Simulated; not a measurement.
# Sr4Au4Bi4, RPBE: a self-consistent calculation at fixed positions

Program: an electronic-structure code (development build), plane waves with its own PAW datasets. The cell is a known structure type with other elements put in, at an estimated volume, with no exact symmetry. It was generated, and needn't be a real material.

## Input

Lengths are in Å, energies in eV and positions fractional. Keys for the starting density, mixing and convergence are left out.

```yaml
crystal:
  lattice:
    - [7.28245728, 4.17840482, 0.034613]
    - [-2.49288844, 4.29168647, 0.07747844]
    - [-0.03878373, 0.1395012, 9.1399755]
  atoms:
    - { symbol: Sr, position: [0.163558, 0.507239, 0.245875] }
    - { symbol: Sr, position: [0.673299, 0.998781, 0.249373] }
    - { symbol: Sr, position: [0.331762, 0.005091, 0.75096] }
    - { symbol: Sr, position: [0.828414, 0.501374, 0.750599] }
    - { symbol: Au, position: [0.998458, 0.00179, 0.000255] }
    - { symbol: Au, position: [0.503204, 0.491646, 0.002393] }
    - { symbol: Au, position: [0.999364, 0.997717, 0.497215] }
    - { symbol: Au, position: [0.499643, 0.491721, 0.499881] }
    - { symbol: Bi, position: [0.16624, 0.502012, 0.753105] }
    - { symbol: Bi, position: [0.662852, 0.98609, 0.753559] }
    - { symbol: Bi, position: [0.334956, 0.000673, 0.250766] }
    - { symbol: Bi, position: [0.833543, 0.500462, 0.249963] }
kpoints:
  mp_grid: { grid: [2, 4, 2], shift: [0.0, 0.0, 0.5] }
magnetization:
  spin_polarized: false
scf:
  occupations: { method: fermi_dirac }
  lower_state_search: "off"
hamiltonian:
  pseudopotentials: { kind: paw }
  xc: rpbe
basis:
  ecutwfc: 420
```

## Result

- Free energy: -116503.4145 eV per cell, -9708.6179 eV per atom (its zero depends on the PAW datasets)
- Energy extrapolated to zero smearing: -116503.3077 eV per cell
- Valence electrons: 176
- k-points at the start of the run: 8
- Spin: not polarised

Electrons near each atom are the smooth valence density's integral over a sphere (radii in Å: Sr 1.40, Au 1.40, Bi 1.40). The spheres may overlap, only waves up to 11 Å⁻¹ are summed, and the values aren't ionic charges.

| Atom | Electrons |
|---|---|
| Sr 1 | 8.23 |
| Sr 2 | 8.23 |
| Sr 3 | 8.24 |
| Sr 4 | 8.22 |
| Au 5 | 17.64 |
| Au 6 | 17.63 |
| Au 7 | 17.64 |
| Au 8 | 17.63 |
| Bi 9 | 13.00 |
| Bi 10 | 13.01 |
| Bi 11 | 12.99 |
| Bi 12 | 13.02 |

Long-wave Fourier components of the smooth valence density, as the integral over the cell of the density times exp(-iG·r), in electrons:

| h k l | d, Å | Re | Im |
|---|---|---|---|
| 0 0 1 | 9.136 | 0.87 | -0.63 |
| 1 0 0 | 8.396 | -0.05 | 0.83 |
| 1 0 1 | 6.207 | 0.47 | -0.37 |
| 1 0 -1 | 6.157 | -0.27 | 1.15 |
| 0 1 0 | 4.961 | 0.01 | -0.25 |
| 0 0 2 | 4.568 | -10.6 | 0.81 |
| 0 1 1 | 4.418 | -0.76 | -0.47 |
| 0 1 -1 | 4.304 | 0.46 | -0.25 |
| 1 -1 0 | 4.282 | 26.2 | -1.73 |
| 1 1 0 | 4.261 | 24.6 | 1.24 |
| 2 0 0 | 4.198 | 25.3 | -0.39 |
| 1 0 2 | 4.027 | -0.10 | 0.89 |
| 1 0 -2 | 3.999 | 0.21 | -0.35 |
| 1 -1 -1 | 3.911 | 13.8 | 0.15 |

This state isn't known to be the ground state.
